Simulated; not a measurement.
# Lu4S3Co, r2SCAN: a self-consistent calculation at fixed positions

Program: an electronic-structure code (development build), plane waves with its own PAW datasets. The cell is a crystal's, with a point defect. It was generated, and needn't be a real material.

## Input

Lengths are in Å, energies in eV and positions fractional. Keys for the starting density, mixing and convergence are left out.

```yaml
crystal:
  lattice:
    - [-2.594755, -0.043063, 2.683936]
    - [2.579529, -5.313621, 2.754835]
    - [2.728526, 5.376493, 2.731582]
  atoms:
    - { symbol: Lu, position: [0.990415, 0.001285, 0.998914] }
    - { symbol: Lu, position: [0.002001, 0.500484, 0.484974] }
    - { symbol: Lu, position: [0.503195, 0.000785, 0.496761] }
    - { symbol: Lu, position: [0.507841, 0.510602, 0.004131] }
    - { symbol: S, position: [0.994927, 0.257764, 0.756529] }
    - { symbol: S, position: [0.013069, 0.747808, 0.252174] }
    - { symbol: Co, position: [0.488768, 0.245129, 0.246692] }
    - { symbol: S, position: [0.501617, 0.757495, 0.759091] }
kpoints:
  mp_grid: { grid: [5, 3, 3], shift: [0.0, 0.0, 0.0] }
magnetization:
  spin_polarized: false
scf:
  occupations: { method: fermi_dirac }
  lower_state_search: "off"
hamiltonian:
  pseudopotentials: { kind: paw }
  xc: r2scan
total_charge: 2
basis:
  ecutwfc: 500
```

## Result

- Free energy: -66866.6048 eV per cell, -8358.3256 eV per atom (its zero depends on the PAW datasets)
- Energy extrapolated to zero smearing: -66866.5437 eV per cell
- Valence electrons: 133
- k-points at the start of the run: 23
- Spin: not polarised

Electrons near each atom are the smooth valence density's integral over a sphere (radii in Å: Lu 1.40, S 1.32, Co 1.39). The spheres may overlap, only waves up to 11 Å⁻¹ are summed, and the values aren't ionic charges.

| Atom | Electrons |
|---|---|
| Lu 1 | 22.93 |
| Lu 2 | 22.88 |
| Lu 3 | 22.84 |
| Lu 4 | 22.88 |
| S 5 | 5.50 |
| S 6 | 5.58 |
| Co 7 | 16.72 |
| S 8 | 5.52 |

Long-wave Fourier components of the smooth valence density, as its integral over the cell times exp(-iG·r), in electrons:

| h k l | d, Å | Re | Im |
|---|---|---|---|
| 0 0 1 | 6.260 | 0.86 | -13.9 |
| 0 1 0 | 6.159 | 0.45 | -9.64 |
| 0 1 -1 | 5.343 | 10.8 | -0.89 |
| 0 1 1 | 3.814 | -10.4 | 2.59 |
| 1 0 0 | 3.730 | -10.4 | 1.13 |
| 1 1 0 | 3.250 | -1.46 | 9.61 |
| 0 1 -2 | 3.249 | 0.67 | 12.6 |
| 1 0 1 | 3.224 | -1.59 | 11.2 |
| 0 2 -1 | 3.207 | 0.95 | -10.1 |
| 1 0 -1 | 3.185 | 1.01 | -7.53 |
| 1 -1 0 | 3.135 | -0.14 | -8.11 |
| 0 0 2 | 3.130 | 48.5 | 3.50 |
| 1 1 -1 | 3.093 | 48.4 | -4.45 |
| 0 2 0 | 3.080 | 48.4 | -3.20 |

This state isn't known to be the ground state.
